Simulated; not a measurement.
# F2O2Cl2Re4, PBE: a self-consistent calculation at fixed positions

Program: an electronic-structure code (development build), plane waves with its own PAW datasets. The cell is a known structure type with other elements put in, at an estimated volume. It was generated, and needn't be a real material.

## Input

Lengths are in Å, energies in eV and positions fractional. Keys for the starting density, mixing and convergence are left out.

```yaml
crystal:
  lattice:
    - [-5.031647, 0.0, 0.0]
    - [0.0, -5.009604, 0.0]
    - [0.0, 2.504802, 5.485118]
  atoms:
    - { symbol: F, position: [0.5, 0.25, 0.5] }
    - { symbol: F, position: [0.5, 0.75, 0.5] }
    - { symbol: O, position: [0.0, 0.25, 0.5] }
    - { symbol: O, position: [0.0, 0.75, 0.5] }
    - { symbol: Cl, position: [0.7773, 0.25, 0.0] }
    - { symbol: Cl, position: [0.2227, 0.75, 0.0] }
    - { symbol: Re, position: [0.77954, 0.89651, 0.29302] }
    - { symbol: Re, position: [0.22046, 0.39651, 0.29302] }
    - { symbol: Re, position: [0.77954, 0.60349, 0.70698] }
    - { symbol: Re, position: [0.22046, 0.10349, 0.70698] }
kpoints:
  mp_grid: { grid: [4, 4, 4], shift: [0.5, 0.0, 0.5] }
magnetization:
  spin_polarized: false
scf:
  occupations: { method: fermi_dirac, width: 0.0308 }
  lower_state_search: "off"
hamiltonian:
  pseudopotentials: { kind: paw }
  xc: pbe
basis:
  ecutwfc: 420
```

## Result

- Free energy: -48364.5107 eV per cell, -4836.4511 eV per atom (its zero depends on the PAW datasets)
- Energy extrapolated to zero smearing: -48364.4917 eV per cell
- Valence electrons: 100
- k-points at the start of the run: 12
- Spin: not polarised

Electrons near each atom are the smooth valence density's integral over a sphere (radii in Å: F 0.96, O 0.95, Cl 1.28, Re 1.40). The spheres may overlap, only waves up to 11 Å⁻¹ are summed, and the values aren't ionic charges.

| Atom | Electrons |
|---|---|
| F 1 | 6.76 |
| F 2 | 6.76 |
| O 3 | 5.84 |
| O 4 | 5.84 |
| Cl 5 | 6.16 |
| Cl 6 | 6.16 |
| Re 7 | 13.61 |
| Re 8 | 13.61 |
| Re 9 | 13.61 |
| Re 10 | 13.61 |

Long-wave Fourier components of the smooth valence density, as its integral over the cell times exp(-iG·r), in electrons:

| h k l | d, Å | Re | Im |
|---|---|---|---|
| 0 0 1 | 5.485 | -25.3 | 0.00 |
| 1 0 0 | 5.032 | 8.72 | 0.00 |
| 1 0 1 | 3.708 | 1.43 | 0.00 |
| 1 0 -1 | 3.708 | 1.43 | 0.00 |
| 1 1 0 | 3.378 | -14.0 | 0.00 |
| 1 1 -1 | 3.378 | -14.0 | 0.00 |
| 1 -1 0 | 3.378 | 14.0 | 0.00 |
| 1 -1 1 | 3.378 | 14.0 | 0.00 |
| 0 0 2 | 2.743 | -1.07 | 0.00 |
| 1 1 1 | 2.547 | 29.7 | 0.00 |
| 1 1 -2 | 2.547 | 29.7 | 0.00 |
| 1 -1 2 | 2.547 | -29.7 | 0.00 |
| 1 -1 -1 | 2.547 | -29.7 | 0.00 |
| 2 0 0 | 2.516 | -12.4 | 0.00 |

This state isn't known to be the ground state.
